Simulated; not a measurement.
# Na4Mg2Pb2, r2SCAN: a self-consistent calculation at fixed positions

Program: an electronic-structure code (development build), plane waves with its own PAW datasets. The cell matches entry 4338303 of the Crystallography Open Database, at 0.975 times its volume per atom.

## Input

Lengths are in Å, energies in eV and positions fractional. Keys for the starting density, mixing and convergence are left out.

```yaml
crystal:
  lattice:
    - [5.067046, 0.0, 0.0]
    - [-2.533523, 4.388191, 0.0]
    - [0.0, 0.0, 10.085504]
  atoms:
    - { symbol: Na, position: [0.3333, 0.6667, 0.5808] }
    - { symbol: Na, position: [0.6666, 0.3333, 0.0808] }
    - { symbol: Na, position: [0.3333, 0.6667, 0.9192] }
    - { symbol: Na, position: [0.6667, 0.3334, 0.4192] }
    - { symbol: Mg, position: [0.0, 0.0, 0.25] }
    - { symbol: Mg, position: [0.0, 0.0, 0.75] }
    - { symbol: Pb, position: [0.3333, 0.6667, 0.25] }
    - { symbol: Pb, position: [0.6666, 0.3333, 0.75] }
kpoints:
  mp_grid: { grid: [4, 4, 2], shift: [0.0, 0.0, 0.0] }
magnetization:
  spin_polarized: false
scf:
  occupations: { method: gaussian, width: 0.0866 }
  lower_state_search: "off"
hamiltonian:
  pseudopotentials: { kind: paw }
  xc: r2scan
basis:
  ecutwfc: 500
```

## Result

- Free energy: -33650.7701 eV per cell, -4206.3463 eV per atom (its zero depends on the PAW datasets)
- Energy extrapolated to zero smearing: -33650.7671 eV per cell
- Valence electrons: 84
- k-points at the start of the run: 20
- Spin: not polarised

Electrons near each atom are the smooth valence density's integral over a sphere (radii in Å: Na 1.40, Mg 1.40, Pb 1.40). The spheres may overlap, only waves up to 11 Å⁻¹ are summed, and the values aren't ionic charges.

| Atom | Electrons |
|---|---|
| Na 1 | 8.24 |
| Na 2 | 8.25 |
| Na 3 | 8.25 |
| Na 4 | 8.24 |
| Mg 5 | 8.83 |
| Mg 6 | 8.83 |
| Pb 7 | 12.20 |
| Pb 8 | 12.20 |

Long-wave Fourier components of the smooth valence density, as its integral over the cell times exp(-iG·r), in electrons:

| h k l | d, Å | Re | Im |
|---|---|---|---|
| 0 0 2 | 5.043 | -22.9 | 0.00 |
| 0 1 0 | 4.388 | -9.16 | 0.00 |
| 1 0 0 | 4.388 | -9.17 | -0.01 |
| 1 -1 0 | 4.388 | -9.17 | -0.01 |
| 0 1 1 | 4.024 | 4.57 | 0.00 |
| 0 1 -1 | 4.024 | -4.56 | 0.00 |
| 1 0 1 | 4.024 | -4.57 | -0.01 |
| 1 0 -1 | 4.024 | 4.56 | 0.00 |
| 1 -1 1 | 4.024 | 4.57 | 0.00 |
| 1 -1 -1 | 4.024 | -4.57 | 0.00 |
| 0 1 2 | 3.310 | -13.7 | 0.00 |
| 0 1 -2 | 3.310 | -13.7 | 0.00 |
| 1 0 2 | 3.310 | -13.7 | 0.00 |
| 1 0 -2 | 3.310 | -13.7 | 0.00 |

This state isn't known to be the ground state.
